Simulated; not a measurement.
# Na2Cl2LiAg, r2SCAN: a self-consistent calculation at fixed positions

Program: an electronic-structure code (development build), plane waves with its own PAW datasets. The cell is a stack of two films. It was generated, and needn't be a real material.

## Input

Lengths are in Å, energies in eV and positions fractional. Keys for the starting density, mixing and convergence are left out.

```yaml
crystal:
  lattice:
    - [3.616068, 0.04027, -0.019225]
    - [0.971384, -3.303615, 0.015283]
    - [-0.057948, -0.067256, 10.750831]
  atoms:
    - { symbol: Na, position: [0.147972, 0.046468, 0.094974] }
    - { symbol: Na, position: [0.518217, 0.358735, 0.43758] }
    - { symbol: Cl, position: [0.832873, 0.718043, 0.25667] }
    - { symbol: Cl, position: [0.174366, 0.045943, 0.626504] }
    - { symbol: Li, position: [0.48055, 0.726509, 0.928079] }
    - { symbol: Ag, position: [0.942184, 0.29653, 0.7992] }
kpoints:
  mp_grid: { grid: [5, 5, 2], shift: [0.0, 0.0, 0.0] }
magnetization:
  spin_polarized: false
scf:
  occupations: { method: fermi_dirac, width: 0.0112 }
  lower_state_search: "off"
hamiltonian:
  pseudopotentials: { kind: paw }
  xc: r2scan
basis:
  ecutwfc: 500
```

## Result

- Free energy: -12958.1922 eV per cell, -2159.6987 eV per atom (its zero depends on the PAW datasets)
- Energy extrapolated to zero smearing: -12958.1916 eV per cell
- Valence electrons: 54
- k-points at the start of the run: 26
- Spin: not polarised

Electrons near each atom are the smooth valence density's integral over a sphere (radii in Å: Na 1.40, Cl 1.28, Li 1.40, Ag 1.40). The spheres may overlap, only waves up to 11 Å⁻¹ are summed, and the values aren't ionic charges.

| Atom | Electrons |
|---|---|
| Na 1 | 8.33 |
| Na 2 | 8.20 |
| Cl 3 | 6.27 |
| Cl 4 | 6.41 |
| Li 5 | 2.72 |
| Ag 6 | 18.23 |

Long-wave Fourier components of the smooth valence density, as its integral over the cell times exp(-iG·r), in electrons:

| h k l | d, Å | Re | Im |
|---|---|---|---|
| 0 0 1 | 10.750 | 2.36 | 8.68 |
| 0 0 2 | 5.375 | -9.27 | 4.57 |
| 0 0 3 | 3.583 | -11.4 | -12.1 |
| 1 0 0 | 3.480 | 12.5 | -0.13 |
| 1 0 -1 | 3.325 | 11.8 | -12.4 |
| 0 1 0 | 3.314 | 1.08 | -15.7 |
| 1 0 1 | 3.298 | 9.41 | 9.12 |
| 0 1 1 | 3.178 | 18.0 | -0.79 |
| 0 1 -1 | 3.156 | -7.17 | 4.00 |
| 1 0 -2 | 2.940 | -4.21 | -3.73 |
| 1 0 2 | 2.903 | -26.3 | -12.3 |
| 0 1 2 | 2.837 | 8.68 | -11.1 |
| 1 1 0 | 2.811 | 5.70 | -17.3 |
| 0 1 -2 | 2.805 | -3.39 | 17.0 |

This state isn't known to be the ground state.
